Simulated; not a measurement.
# B2Ag, r2SCAN: a self-consistent calculation at fixed positions

Program: an electronic-structure code (development build), plane waves with its own PAW datasets. The cell matches entry 1509214 of the Crystallography Open Database, at 1.043 times its volume per atom.

## Input

Lengths are in Å, energies in eV and positions fractional. Keys for the starting density, mixing and convergence are left out.

```yaml
crystal:
  lattice:
    - [3.042363, 0.0, 0.0]
    - [-1.521182, 2.634768, 0.0]
    - [0.0, 0.0, 3.285752]
  atoms:
    - { symbol: B, position: [0.3333, 0.6667, 0.5] }
    - { symbol: B, position: [0.6666, 0.3333, 0.5] }
    - { symbol: Ag, position: [0.0, 0.0, 0.0] }
kpoints:
  mp_grid: { grid: [7, 7, 6], shift: [0.0, 0.0, 0.5] }
magnetization:
  spin_polarized: false
scf:
  occupations: { method: fermi_dirac }
  lower_state_search: "off"
hamiltonian:
  pseudopotentials: { kind: paw }
  xc: r2scan
basis:
  ecutwfc: 500
```

## Result

- Free energy: -7914.4930 eV per cell, -2638.1643 eV per atom (its zero depends on the PAW datasets)
- Energy extrapolated to zero smearing: -7914.4715 eV per cell
- Valence electrons: 25
- k-points at the start of the run: 48
- Spin: not polarised

Electrons near each atom are the smooth valence density's integral over a sphere (radii in Å: B 1.15, Ag 1.40). The spheres may overlap, only waves up to 11 Å⁻¹ are summed, and the values aren't ionic charges.

| Atom | Electrons |
|---|---|
| B 1 | 3.37 |
| B 2 | 3.37 |
| Ag 3 | 18.55 |

Long-wave Fourier components of the smooth valence density, as its integral over the cell times exp(-iG·r), in electrons:

| h k l | d, Å | Re | Im |
|---|---|---|---|
| 0 0 1 | 3.286 | 10.1 | 0.00 |
| 0 1 0 | 2.635 | 10.3 | 0.00 |
| 1 0 0 | 2.635 | 10.3 | 0.00 |
| 1 -1 0 | 2.635 | 10.3 | 0.00 |
| 0 1 1 | 2.055 | 9.30 | 0.00 |
| 0 1 -1 | 2.055 | 9.30 | 0.00 |
| 1 0 1 | 2.055 | 9.30 | 0.00 |
| 1 0 -1 | 2.055 | 9.30 | 0.00 |
| 1 -1 1 | 2.055 | 9.30 | 0.00 |
| 1 -1 -1 | 2.055 | 9.30 | 0.00 |
| 0 0 2 | 1.643 | 6.67 | 0.00 |
| 1 1 0 | 1.521 | 5.16 | 0.00 |
| 1 -2 0 | 1.521 | 5.16 | 0.00 |
| 2 -1 0 | 1.521 | 5.16 | 0.00 |

This state isn't known to be the ground state.
